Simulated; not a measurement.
# Cl2Cr2Br8, a composed functional: a self-consistent calculation at fixed positions

Program: an electronic-structure code (development build), plane waves with its own PAW datasets. The cell is a known structure type with other elements put in, then strained and with its atoms displaced. It was generated, and needn't be a real material.

## Input

Lengths are in Å, energies in eV and positions fractional. Keys for the starting density, mixing and convergence are left out.

```yaml
crystal:
  lattice:
    - [-4.822407, 4.790065, 4.239312]
    - [4.865726, -4.787564, 4.285989]
    - [4.94121, 4.906367, -4.236452]
  atoms:
    - { symbol: Cl, position: [0.004367, 0.998623, 0.983496] }
    - { symbol: Cl, position: [0.746245, 0.235553, 0.480624] }
    - { symbol: Cr, position: [0.476271, 0.503532, 0.990793] }
    - { symbol: Cr, position: [0.22898, 0.734373, 0.474282] }
    - { symbol: Br, position: [0.492973, 0.338638, 0.173211] }
    - { symbol: Br, position: [0.111947, 0.443672, 0.319987] }
    - { symbol: Br, position: [0.175334, 0.332483, 0.821514] }
    - { symbol: Br, position: [0.104042, 0.78041, 0.677282] }
    - { symbol: Br, position: [0.23981, 0.914166, 0.326922] }
    - { symbol: Br, position: [0.646994, 0.472794, 0.819827] }
    - { symbol: Br, position: [0.568789, 0.920958, 0.674485] }
    - { symbol: Br, position: [0.650009, 0.828352, 0.178651] }
kpoints:
  mp_grid: { grid: [3, 3, 3], shift: [0.5, 0.0, 0.5] }
magnetization:
  spin_polarized: false
scf:
  occupations: { method: cold, width: 0.037 }
  lower_state_search: "off"
hamiltonian:
  pseudopotentials: { kind: paw }
  xc: { exchange: { pbe: 0.77, rpbe: 0.23 }, correlation: pbesol }
basis:
  ecutwfc: 420
```

## Result

- Free energy: -31264.5688 eV per cell, -2605.3807 eV per atom (its zero depends on the PAW datasets)
- Energy extrapolated to zero smearing: -31264.5684 eV per cell
- Valence electrons: 98
- k-points at the start of the run: 14
- Spin: not polarised

Electrons near each atom are the smooth valence density's integral over a sphere (radii in Å: Cl 1.28, Cr 1.40, Br 1.40). The spheres may overlap, only waves up to 11 Å⁻¹ are summed, and the values aren't ionic charges.

| Atom | Electrons |
|---|---|
| Cl 1 | 6.08 |
| Cl 2 | 6.08 |
| Cr 3 | 14.39 |
| Cr 4 | 14.59 |
| Br 5 | 6.04 |
| Br 6 | 6.43 |
| Br 7 | 6.41 |
| Br 8 | 6.09 |
| Br 9 | 6.16 |
| Br 10 | 6.04 |
| Br 11 | 6.06 |
| Br 12 | 6.12 |

Long-wave Fourier components of the smooth valence density, as its integral over the cell times exp(-iG·r), in electrons:

| h k l | d, Å | Re | Im |
|---|---|---|---|
| 0 0 1 | 6.979 | -0.03 | -1.27 |
| 1 -1 0 | 6.811 | -0.08 | 1.26 |
| 0 1 0 | 6.466 | -10.1 | 10.3 |
| 1 0 0 | 6.403 | -10.7 | -14.8 |
| 1 0 -1 | 6.401 | -9.72 | 8.26 |
| 0 1 -1 | 6.401 | -12.5 | -11.4 |
| 1 -1 -1 | 4.902 | 41.9 | -1.30 |
| 1 -1 1 | 4.847 | 43.6 | 5.48 |
| 1 1 -1 | 4.263 | -1.51 | -1.82 |
| 0 1 1 | 3.938 | -9.78 | -11.7 |
| 1 0 1 | 3.909 | -14.7 | 9.93 |
| 1 0 -2 | 3.908 | -12.3 | -12.5 |
| 0 1 -2 | 3.894 | -9.89 | 12.8 |
| 1 -2 0 | 3.876 | -12.7 | 10.8 |

This state isn't known to be the ground state.
